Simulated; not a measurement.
# Nd2Pd2K2O6, a composed functional: a self-consistent calculation at fixed positions

Program: an electronic-structure code (development build), plane waves with its own PAW datasets. The cell is strained, with displaced atoms. It was generated, and needn't be a real material.

## Input

Lengths are in Å, energies in eV and positions fractional. Keys for the starting density, mixing and convergence are left out.

```yaml
crystal:
  lattice:
    - [-0.00133, 3.767426, 0.038799]
    - [6.593528, -1.885939, 0.032211]
    - [1.845566, -0.070686, -7.190212]
  atoms:
    - { symbol: Nd, position: [0.641548, 0.290366, 0.917767] }
    - { symbol: Nd, position: [0.367221, 0.71681, 0.063662] }
    - { symbol: Pd, position: [0.995731, 0.00911, 0.205946] }
    - { symbol: Pd, position: [0.992421, 0.969067, 0.77272] }
    - { symbol: K, position: [0.360104, 0.719476, 0.56895] }
    - { symbol: K, position: [0.665913, 0.306863, 0.440943] }
    - { symbol: O, position: [0.827836, 0.651908, 0.883097] }
    - { symbol: O, position: [0.137282, 0.337312, 0.117412] }
    - { symbol: O, position: [0.514382, 0.985369, 0.803982] }
    - { symbol: O, position: [0.495887, 0.013152, 0.185628] }
    - { symbol: O, position: [0.128337, 0.302516, 0.737623] }
    - { symbol: O, position: [0.808703, 0.680627, 0.264556] }
kpoints:
  mp_grid: { grid: [5, 3, 3], shift: [0.5, 0.5, 0.5] }
magnetization:
  spin_polarized: false
scf:
  occupations: { method: fermi_dirac }
  lower_state_search: "off"
hamiltonian:
  pseudopotentials: { kind: paw }
  xc: { exchange: { pbe: 0.57, slater: 0.43 }, correlation: pbe }
basis:
  ecutwfc: 420
```

## Result

- Free energy: -34613.2502 eV per cell, -2884.4375 eV per atom (its zero depends on the PAW datasets)
- Energy extrapolated to zero smearing: -34612.6908 eV per cell
- Valence electrons: 118
- k-points at the start of the run: 23
- Spin: not polarised

Electrons near each atom are the smooth valence density's integral over a sphere (radii in Å: Nd 1.40, Pd 1.40, K 1.40, O 0.95). The spheres may overlap, only waves up to 11 Å⁻¹ are summed, and the values aren't ionic charges.

| Atom | Electrons |
|---|---|
| Nd 1 | 11.71 |
| Nd 2 | 11.73 |
| Pd 3 | 17.92 |
| Pd 4 | 17.92 |
| K 5 | 7.88 |
| K 6 | 7.88 |
| O 7 | 5.63 |
| O 8 | 5.58 |
| O 9 | 5.81 |
| O 10 | 5.81 |
| O 11 | 5.61 |
| O 12 | 5.60 |

Long-wave Fourier components of the smooth valence density, as its integral over the cell times exp(-iG·r), in electrons:

| h k l | d, Å | Re | Im |
|---|---|---|---|
| 0 0 1 | 7.203 | 25.5 | 2.26 |
| 0 1 0 | 6.399 | 23.4 | 2.26 |
| 0 1 1 | 5.485 | 8.56 | 1.01 |
| 0 1 -1 | 4.297 | 2.54 | -0.12 |
| 1 0 0 | 3.618 | 10.1 | 3.81 |
| 1 -1 0 | 3.609 | 8.94 | 0.70 |
| 0 0 2 | 3.602 | -21.9 | -2.90 |
| 0 1 2 | 3.522 | -22.7 | -5.60 |
| 1 -1 -1 | 3.346 | 0.85 | 1.91 |
| 1 0 1 | 3.298 | 2.90 | 0.36 |
| 0 2 1 | 3.227 | -5.89 | -2.77 |
| 0 2 0 | 3.199 | 0.41 | 4.48 |
| 1 0 -1 | 3.171 | 1.94 | -0.49 |
| 1 -1 1 | 3.120 | 4.02 | -0.40 |

This state isn't known to be the ground state.
